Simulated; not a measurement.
# I4Tl2Ag2, r2SCAN: a self-consistent calculation at fixed positions

Program: an electronic-structure code (development build), plane waves with its own PAW datasets. The cell is a known structure type with other elements put in, at an estimated volume, with no exact symmetry. It was generated, and needn't be a real material.

## Input

Lengths are in Å, energies in eV and positions fractional. Keys for the starting density, mixing and convergence are left out.

```yaml
crystal:
  lattice:
    - [-4.20875115, 4.21120171, 3.87319115]
    - [4.23140649, -4.21586313, 3.90293372]
    - [4.23252876, 4.23964075, -3.87826562]
  atoms:
    - { symbol: I, position: [0.703236, 0.192312, 0.876432] }
    - { symbol: I, position: [0.199277, 0.316743, 0.492656] }
    - { symbol: I, position: [0.334972, 0.821551, 0.141397] }
    - { symbol: I, position: [0.840502, 0.645515, 0.503077] }
    - { symbol: Tl, position: [0.258212, 0.276502, 0.02169] }
    - { symbol: Tl, position: [0.786192, 0.760274, 0.008692] }
    - { symbol: Ag, position: [0.264955, 0.73947, 0.497587] }
    - { symbol: Ag, position: [0.743711, 0.228305, 0.505997] }
kpoints:
  mp_grid: { grid: [3, 3, 3], shift: [0.0, 0.0, 0.5] }
magnetization:
  spin_polarized: false
scf:
  occupations: { method: fermi_dirac }
  lower_state_search: "off"
hamiltonian:
  pseudopotentials: { kind: paw }
  xc: r2scan
basis:
  ecutwfc: 500
```

## Result

- Free energy: -68241.3123 eV per cell, -8530.1640 eV per atom (its zero depends on the PAW datasets)
- Energy extrapolated to zero smearing: -68241.3123 eV per cell
- Valence electrons: 132
- k-points at the start of the run: 14
- Spin: not polarised

Electrons near each atom are the smooth valence density's integral over a sphere (radii in Å: I 1.40, Tl 1.40, Ag 1.40). The spheres may overlap, only waves up to 11 Å⁻¹ are summed, and the values aren't ionic charges.

| Atom | Electrons |
|---|---|
| I 1 | 15.10 |
| I 2 | 15.10 |
| I 3 | 15.10 |
| I 4 | 15.12 |
| Tl 5 | 11.12 |
| Tl 6 | 11.11 |
| Ag 7 | 17.93 |
| Ag 8 | 17.97 |

Long-wave Fourier components of the smooth valence density, as its integral over the cell times exp(-iG·r), in electrons:

| h k l | d, Å | Re | Im |
|---|---|---|---|
| 0 0 1 | 5.997 | -22.2 | -3.15 |
| 1 -1 0 | 5.963 | -25.8 | 2.13 |
| 0 1 0 | 5.743 | -3.22 | -2.04 |
| 0 1 -1 | 5.726 | 1.34 | 1.26 |
| 1 0 0 | 5.719 | 0.37 | -0.34 |
| 1 0 -1 | 5.710 | 6.10 | 0.68 |
| 1 -1 -1 | 4.232 | 16.3 | 1.87 |
| 1 -1 1 | 4.225 | 18.0 | -1.05 |
| 1 1 -1 | 3.888 | 2.58 | -2.87 |
| 0 1 1 | 3.415 | 30.2 | -0.40 |
| 1 0 1 | 3.408 | -29.3 | 4.64 |
| 0 1 -2 | 3.404 | -31.0 | -2.29 |
| 1 -2 0 | 3.404 | -32.5 | 7.96 |
| 1 0 -2 | 3.402 | 28.7 | -1.27 |

This state isn't known to be the ground state.
